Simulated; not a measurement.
# N2C4F4, r2SCAN: a self-consistent calculation at fixed positions

Program: an electronic-structure code (development build), plane waves with its own PAW datasets. The system is an isolated atom, molecule or cluster in a periodic box.

## Input

Lengths are in Å, energies in eV and positions fractional. Keys for the starting density, mixing and convergence are left out.

```yaml
crystal:
  lattice:
    - [11.622448, 0.0, 0.0]
    - [0.0, 11.061923, 0.0]
    - [0.0, 0.0, 11.197823]
  atoms:
    - { symbol: "N", position: [0.440554689, 0.550602702, 0.344255697], spin: 0.1 }
    - { symbol: C, position: [0.537403912, 0.586418272, 0.399549548], spin: 0.1 }
    - { symbol: C, position: [0.572460086, 0.533295541, 0.502797577], spin: 0.1 }
    - { symbol: C, position: [0.503163484, 0.440777337, 0.553677097], spin: 0.1 }
    - { symbol: C, position: [0.399933688, 0.411215949, 0.492496842], spin: 0.1 }
    - { symbol: "N", position: [0.372848314, 0.469459494, 0.386956856], spin: 0.1 }
    - { symbol: F, position: [0.603295835, 0.673953855, 0.346807476], spin: 0.1 }
    - { symbol: F, position: [0.669683545, 0.572026876, 0.552766831], spin: 0.1 }
    - { symbol: F, position: [0.530427734, 0.387387995, 0.655744303], spin: 0.1 }
    - { symbol: F, position: [0.330316455, 0.326046145, 0.53883106], spin: 0.1 }
kpoints:
  mp_grid: { grid: [1, 1, 1], shift: [0.0, 0.0, 0.0] }
magnetization:
  spin_polarized: true
scf:
  occupations: { method: fermi_dirac }
hamiltonian:
  pseudopotentials: { kind: paw }
  xc: r2scan
basis:
  ecutwfc: 500
total_charge: 1
```

## Result

- Free energy: -5001.5992 eV per cell, -500.1599 eV per atom (its zero depends on the PAW datasets)
- Energy extrapolated to zero smearing: -5001.5944 eV per cell
- Valence electrons: 53
- k-points at the start of the run: 1
- Spin: collinear
- Total spin moment of the cell: about 1.0 μB

Electrons near each atom are the smooth valence density's integral over a sphere (radii in Å: N 1.02, C 1.06, F 0.96). The spheres may overlap, only waves up to 11 Å⁻¹ are summed, and the values aren't ionic charges. The spin moments are the program's own, from other spheres that don't overlap.

| Atom | Electrons | Spin moment, μB |
|---|---|---|
| N 1 | 5.48 | 0.23 |
| C 2 | 5.10 | 0.03 |
| C 3 | 5.09 | 0.01 |
| C 4 | 4.99 | 0.01 |
| C 5 | 4.97 | 0.04 |
| N 6 | 5.42 | 0.21 |
| F 7 | 6.79 | 0.00 |
| F 8 | 6.82 | 0.01 |
| F 9 | 6.83 | 0.01 |
| F 10 | 6.80 | 0.00 |

Long-wave Fourier components of the smooth valence density, as its integral over the cell times exp(-iG·r), in electrons:

| h k l | d, Å | Re | Im |
|---|---|---|---|
| 1 0 0 | 11.622 | -40.1 | 0.72 |
| 0 0 1 | 11.198 | -40.8 | -4.13 |
| 0 1 0 | 11.062 | -40.0 | -1.47 |
| 1 0 1 | 8.064 | 28.4 | 3.97 |
| 1 0 -1 | 8.064 | 31.3 | -3.34 |
| 1 1 0 | 8.013 | 18.3 | -0.51 |
| 1 -1 0 | 8.013 | 43.3 | -1.76 |
| 0 1 1 | 7.870 | 42.0 | 5.66 |
| 0 1 -1 | 7.870 | 20.0 | -0.17 |
| 1 1 1 | 6.516 | -18.7 | -1.14 |
| 1 1 -1 | 6.516 | -6.36 | 0.38 |
| 1 -1 1 | 6.516 | -21.1 | -1.86 |
| 1 -1 -1 | 6.516 | -46.9 | 6.82 |
| 2 0 0 | 5.811 | 13.1 | -2.47 |

This state isn't known to be the ground state.
